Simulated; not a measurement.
# Cr2O8Ca4, r2SCAN: a self-consistent calculation at fixed positions

Program: an electronic-structure code (development build), plane waves with its own PAW datasets. The cell is a known structure type with other elements put in, at an estimated volume. It was generated, and needn't be a real material.

## Input

Lengths are in Å, energies in eV and positions fractional. Keys for the starting density, mixing and convergence are left out.

```yaml
crystal:
  lattice:
    - [5.46302982, 0.0, 0.0]
    - [0.0, 9.21134226, 0.0]
    - [0.0, 0.0, 3.10134665]
  atoms:
    - { symbol: Cr, position: [0.0, 0.0, 0.0] }
    - { symbol: Cr, position: [0.5, 0.5, 0.0] }
    - { symbol: O, position: [0.3631, 0.3097, 0.0] }
    - { symbol: O, position: [0.6369, 0.6903, 0.0] }
    - { symbol: O, position: [0.8631, 0.1903, 0.0] }
    - { symbol: O, position: [0.1369, 0.8097, 0.0] }
    - { symbol: Ca, position: [0.0718, 0.31768, 0.5] }
    - { symbol: Ca, position: [0.9282, 0.68232, 0.5] }
    - { symbol: Ca, position: [0.5718, 0.18232, 0.5] }
    - { symbol: Ca, position: [0.4282, 0.81768, 0.5] }
    - { symbol: O, position: [0.2257, 0.0502, 0.5] }
    - { symbol: O, position: [0.7743, 0.9498, 0.5] }
    - { symbol: O, position: [0.7257, 0.4498, 0.5] }
    - { symbol: O, position: [0.2743, 0.5502, 0.5] }
kpoints:
  mp_grid: { grid: [4, 2, 6], shift: [0.5, 0.0, 0.0] }
magnetization:
  spin_polarized: false
scf:
  occupations: { method: fermi_dirac }
  lower_state_search: "off"
hamiltonian:
  pseudopotentials: { kind: paw }
  xc: r2scan
basis:
  ecutwfc: 500
```

## Result

- Free energy: -18615.7513 eV per cell, -1329.6965 eV per atom (its zero depends on the PAW datasets)
- Energy extrapolated to zero smearing: -18615.4979 eV per cell
- Valence electrons: 116
- k-points at the start of the run: 16
- Spin: not polarised

Electrons near each atom are the smooth valence density's integral over a sphere (radii in Å: Cr 1.40, O 0.95, Ca 1.40). The spheres may overlap, only waves up to 11 Å⁻¹ are summed, and the values aren't ionic charges.

| Atom | Electrons |
|---|---|
| Cr 1 | 14.07 |
| Cr 2 | 14.07 |
| O 3 | 5.80 |
| O 4 | 5.80 |
| O 5 | 5.80 |
| O 6 | 5.80 |
| Ca 7 | 8.90 |
| Ca 8 | 8.90 |
| Ca 9 | 8.90 |
| Ca 10 | 8.90 |
| O 11 | 5.70 |
| O 12 | 5.70 |
| O 13 | 5.70 |
| O 14 | 5.70 |

Long-wave Fourier components of the smooth valence density, as its integral over the cell times exp(-iG·r), in electrons:

| h k l | d, Å | Re | Im |
|---|---|---|---|
| 1 1 0 | 4.699 | 20.1 | 0.00 |
| 1 -1 0 | 4.699 | 20.1 | 0.00 |
| 0 2 0 | 4.606 | 4.41 | 0.00 |
| 1 2 0 | 3.521 | 7.11 | 0.00 |
| 1 -2 0 | 3.521 | -7.11 | 0.00 |
| 0 0 1 | 3.101 | -4.65 | 0.00 |
| 2 0 0 | 2.732 | 11.2 | 0.00 |
| 1 3 0 | 2.677 | 26.2 | 0.00 |
| 1 -3 0 | 2.677 | 26.2 | 0.00 |
| 2 1 0 | 2.619 | -0.65 | 0.00 |
| 2 -1 0 | 2.619 | 0.65 | 0.00 |
| 1 1 1 | 2.588 | 25.7 | 0.00 |
| 1 1 -1 | 2.588 | 25.7 | 0.00 |
| 1 -1 1 | 2.588 | 25.7 | 0.00 |

This state isn't known to be the ground state.
